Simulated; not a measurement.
# Pb6Lu2Sn3Au3Mn3, PBE: a self-consistent calculation at fixed positions

Program: an electronic-structure code (development build), plane waves with its own PAW datasets. The cell is a stack of two films. It was generated, and needn't be a real material.

## Input

Lengths are in Å, energies in eV and positions fractional. Keys for the starting density, mixing and convergence are left out.

```yaml
crystal:
  lattice:
    - [4.608216, 0.001278, 0.000865]
    - [-0.001278, -4.615332, 0.000221]
    - [0.003697, -0.000942, 19.701536]
  atoms:
    - { symbol: Pb, position: [0.288619, 0.007519, 0.193907] }
    - { symbol: Pb, position: [0.271285, 0.001971, 0.452901] }
    - { symbol: Pb, position: [0.77291, 0.007631, 0.064462] }
    - { symbol: Pb, position: [0.76468, 0.990088, 0.320703] }
    - { symbol: Pb, position: [0.777134, 0.504919, 0.194956] }
    - { symbol: Pb, position: [0.793247, 0.508081, 0.454416] }
    - { symbol: Lu, position: [0.293378, 0.501974, 0.066583] }
    - { symbol: Lu, position: [0.277137, 0.507698, 0.321511] }
    - { symbol: Sn, position: [0.03329, 0.93528, 0.581999] }
    - { symbol: Sn, position: [0.524933, 0.435617, 0.732193] }
    - { symbol: Sn, position: [0.011165, 0.9402, 0.882662] }
    - { symbol: Au, position: [0.030132, 0.431712, 0.657509] }
    - { symbol: Au, position: [0.537548, 0.929009, 0.804141] }
    - { symbol: Au, position: [0.025294, 0.435317, 0.954212] }
    - { symbol: Mn, position: [0.528503, 0.424782, 0.584882] }
    - { symbol: Mn, position: [0.028777, 0.934528, 0.735502] }
    - { symbol: Mn, position: [0.510466, 0.439851, 0.880622] }
kpoints:
  mp_grid: { grid: [4, 4, 1], shift: [0.5, 0.0, 0.5] }
magnetization:
  spin_polarized: false
scf:
  occupations: { method: fermi_dirac }
  lower_state_search: "off"
hamiltonian:
  pseudopotentials: { kind: paw }
  xc: pbe
basis:
  ecutwfc: 420
```

## Result

- Free energy: -170114.1717 eV per cell, -10006.7160 eV per atom (its zero depends on the PAW datasets)
- Energy extrapolated to zero smearing: -170113.6947 eV per cell
- Valence electrons: 278
- k-points at the start of the run: 8
- Spin: not polarised

Electrons near each atom are the smooth valence density's integral over a sphere (radii in Å: Pb 1.40, Lu 1.40, Sn 1.40, Au 1.40, Mn 1.40). The spheres may overlap, only waves up to 11 Å⁻¹ are summed, and the values aren't ionic charges.

| Atom | Electrons |
|---|---|
| Pb 1 | 12.09 |
| Pb 2 | 12.08 |
| Pb 3 | 12.07 |
| Pb 4 | 12.11 |
| Pb 5 | 12.10 |
| Pb 6 | 12.05 |
| Lu 7 | 22.88 |
| Lu 8 | 22.78 |
| Sn 9 | 12.24 |
| Sn 10 | 12.31 |
| Sn 11 | 12.27 |
| Au 12 | 18.03 |
| Au 13 | 18.06 |
| Au 14 | 18.01 |
| Mn 15 | 14.09 |
| Mn 16 | 14.19 |
| Mn 17 | 14.12 |

Long-wave Fourier components of the smooth valence density, as its integral over the cell times exp(-iG·r), in electrons:

| h k l | d, Å | Re | Im |
|---|---|---|---|
| 0 0 1 | 19.701 | 8.99 | 17.0 |
| 0 0 2 | 9.851 | -13.3 | 1.85 |
| 0 0 3 | 6.567 | 14.0 | -2.69 |
| 0 0 4 | 4.925 | -12.1 | -18.9 |
| 0 1 0 | 4.615 | -36.2 | -5.58 |
| 1 0 0 | 4.608 | 7.29 | -22.0 |
| 0 1 1 | 4.494 | -3.38 | 9.72 |
| 0 1 -1 | 4.494 | -8.72 | -11.2 |
| 1 0 1 | 4.487 | -15.4 | 2.66 |
| 1 0 -1 | 4.487 | 10.2 | -9.98 |
| 0 1 2 | 4.179 | -27.5 | 3.15 |
| 0 1 -2 | 4.179 | -9.98 | -22.1 |
| 1 0 2 | 4.175 | 13.0 | -15.4 |
| 1 0 -2 | 4.173 | 18.1 | 8.65 |

This state isn't known to be the ground state.
